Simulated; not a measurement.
# O6Ti2La2, r2SCAN +U: a self-consistent calculation at fixed positions

Program: an electronic-structure code (development build), plane waves with its own PAW datasets. The cell matches entry 4124868 of the Crystallography Open Database, at 1.005 times its volume per atom.

## Input

Lengths are in Å, energies in eV and positions fractional. Keys for the starting density, mixing and convergence are left out.

```yaml
crystal:
  lattice:
    - [3.92659044, 0.0, 0.0]
    - [0.0, 7.85318087, 0.0]
    - [0.0, 0.0, 3.92659044]
  atoms:
    - { symbol: O, position: [0.5, 0.25, 0.0], spin: 0.0 }
    - { symbol: O, position: [0.5, 0.75, 0.0], spin: 0.0 }
    - { symbol: O, position: [0.0, 0.25, 0.5], spin: 0.0 }
    - { symbol: O, position: [0.0, 0.75, 0.5], spin: 0.0 }
    - { symbol: O, position: [0.5, 0.0, 0.5], spin: 0.0 }
    - { symbol: O, position: [0.5, 0.5, 0.5], spin: 0.0 }
    - { symbol: Ti, position: [0.5, 0.25, 0.5], spin: 1.0 }
    - { symbol: Ti, position: [0.5, 0.75, 0.5], spin: -1.0 }
    - { symbol: La, position: [0.0, 0.0, 0.0], spin: 0.0 }
    - { symbol: La, position: [0.0, 0.5, 0.0], spin: 0.0 }
kpoints:
  mp_grid: { grid: [5, 3, 5], shift: [0.0, 0.0, 0.0] }
magnetization:
  spin_polarized: true
scf:
  occupations: { method: fermi_dirac }
hamiltonian:
  pseudopotentials: { kind: paw }
  xc: r2scan
  hubbard:
    projectors: all-electron-ortho-atomic
    sites: [{ species: Ti, l: d, u: 6.64, j: 0.86 }]
basis:
  ecutwfc: 500
```

## Result

- Free energy: -20960.7283 eV per cell, -2096.0728 eV per atom (its zero depends on the PAW datasets)
- Energy extrapolated to zero smearing: -20960.7281 eV per cell
- Valence electrons: 82
- k-points at the start of the run: 38 (the crystal's symmetry wasn't imposed)
- Spin: collinear
- Total spin moment of the cell: about 0.0 μB

Electrons near each atom are the smooth valence density's integral over a sphere (radii in Å: O 0.95, Ti 1.40, La 1.40). The spheres may overlap, only waves up to 11 Å⁻¹ are summed, and the values aren't ionic charges. The spin moments are the program's own, from other spheres that don't overlap.

| Atom | Electrons | Spin moment, μB |
|---|---|---|
| O 1 | 5.82 | 0.00 |
| O 2 | 5.82 | 0.00 |
| O 3 | 5.82 | 0.00 |
| O 4 | 5.82 | 0.00 |
| O 5 | 5.82 | 0.00 |
| O 6 | 5.82 | 0.00 |
| Ti 7 | 12.08 | 0.67 |
| Ti 8 | 12.08 | -0.68 |
| La 9 | 8.06 | 0.00 |
| La 10 | 8.06 | 0.00 |

Long-wave Fourier components of the smooth valence density, as its integral over the cell times exp(-iG·r), in electrons:

| h k l | d, Å | Re | Im |
|---|---|---|---|
| 0 0 1 | 3.927 | -16.2 | 0.00 |
| 1 0 0 | 3.927 | -16.2 | 0.00 |
| 0 2 0 | 3.927 | -16.0 | 0.00 |
| 1 0 1 | 2.776 | 11.9 | 0.00 |
| 1 0 -1 | 2.776 | 11.9 | 0.00 |
| 0 2 1 | 2.776 | 11.8 | 0.00 |
| 0 2 -1 | 2.776 | 11.8 | 0.00 |
| 1 2 0 | 2.776 | 11.8 | 0.00 |
| 1 -2 0 | 2.776 | 11.8 | 0.00 |
| 1 1 1 | 2.618 | 0.00 | 0.18 |
| 1 1 -1 | 2.618 | 0.00 | -0.18 |
| 1 -1 1 | 2.618 | 0.00 | -0.18 |
| 1 -1 -1 | 2.618 | 0.00 | 0.18 |
| 1 2 1 | 2.267 | 14.8 | 0.00 |

This state isn't known to be the ground state.
